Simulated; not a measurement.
# B2ScPd2, RPBE with spin-orbit coupling: a self-consistent calculation at fixed positions

Program: an electronic-structure code (development build), plane waves with its own PAW datasets. The cell is a known structure type with other elements put in, at an estimated volume. It was generated, and needn't be a real material.

## Input

Lengths are in Å, energies in eV and positions fractional. Keys for the starting density, mixing and convergence are left out.

```yaml
crystal:
  lattice:
    - [0.0, 3.86212775, 0.0]
    - [3.86212775, 0.0, 0.0]
    - [1.93106388, 1.93106388, -4.50718527]
  atoms:
    - { symbol: B, position: [0.383, 0.383, 0.234] }
    - { symbol: B, position: [0.617, 0.617, 0.766] }
    - { symbol: Sc, position: [0.0, 0.0, 0.0] }
    - { symbol: Pd, position: [0.75, 0.25, 0.5], spin: 1, spin_axis: [0.36643, 0.36643, -0.85526] }
    - { symbol: Pd, position: [0.25, 0.75, 0.5], spin: 1, spin_axis: [0.36643, 0.36643, -0.85526] }
kpoints:
  mp_grid: { grid: [5, 5, 4], shift: [0.5, 0.5, 0.5] }
magnetization:
  noncollinear: true
  spin_orbit: true
scf:
  occupations: { method: fermi_dirac }
hamiltonian:
  pseudopotentials: { kind: paw_fr }
  xc: rpbe
basis:
  ecutwfc: 420
```

## Result

- Free energy: -16421.1728 eV per cell, -3284.2346 eV per atom (its zero depends on the PAW datasets)
- Energy extrapolated to zero smearing: -16421.1187 eV per cell
- Valence electrons: 53
- k-points at the start of the run: 30
- Spin: spinor wavefunctions, with every site's spin moment under 0.01 μB

Electrons near each atom are the smooth valence density's integral over a sphere (radii in Å: B 1.15, Sc 1.40, Pd 1.40). The spheres may overlap, only waves up to 11 Å⁻¹ are summed, and the values aren't ionic charges.

| Atom | Electrons |
|---|---|
| B 1 | 2.66 |
| B 2 | 2.66 |
| Sc 3 | 9.41 |
| Pd 4 | 17.62 |
| Pd 5 | 17.62 |

Long-wave Fourier components of the smooth valence density, as its integral over the cell times exp(-iG·r), in electrons:

| h k l | d, Å | Re | Im |
|---|---|---|---|
| 0 0 1 | 4.507 | -20.6 | 0.00 |
| 0 1 1 | 3.550 | 4.62 | 0.00 |
| 1 0 1 | 3.550 | 4.62 | 0.00 |
| 0 1 0 | 3.550 | 4.62 | 0.00 |
| 1 0 0 | 3.550 | 4.62 | 0.00 |
| 1 1 1 | 2.731 | -13.5 | 0.00 |
| 1 -1 0 | 2.731 | -13.5 | 0.00 |
| 0 1 2 | 2.372 | 5.91 | 0.00 |
| 1 0 2 | 2.372 | 5.91 | 0.00 |
| 0 1 -1 | 2.372 | 5.90 | 0.00 |
| 1 0 -1 | 2.372 | 5.90 | 0.00 |
| 1 1 2 | 2.336 | 23.2 | 0.00 |
| 1 -1 1 | 2.336 | 23.2 | 0.00 |
| 1 -1 -1 | 2.336 | 23.2 | 0.00 |

This state isn't known to be the ground state.
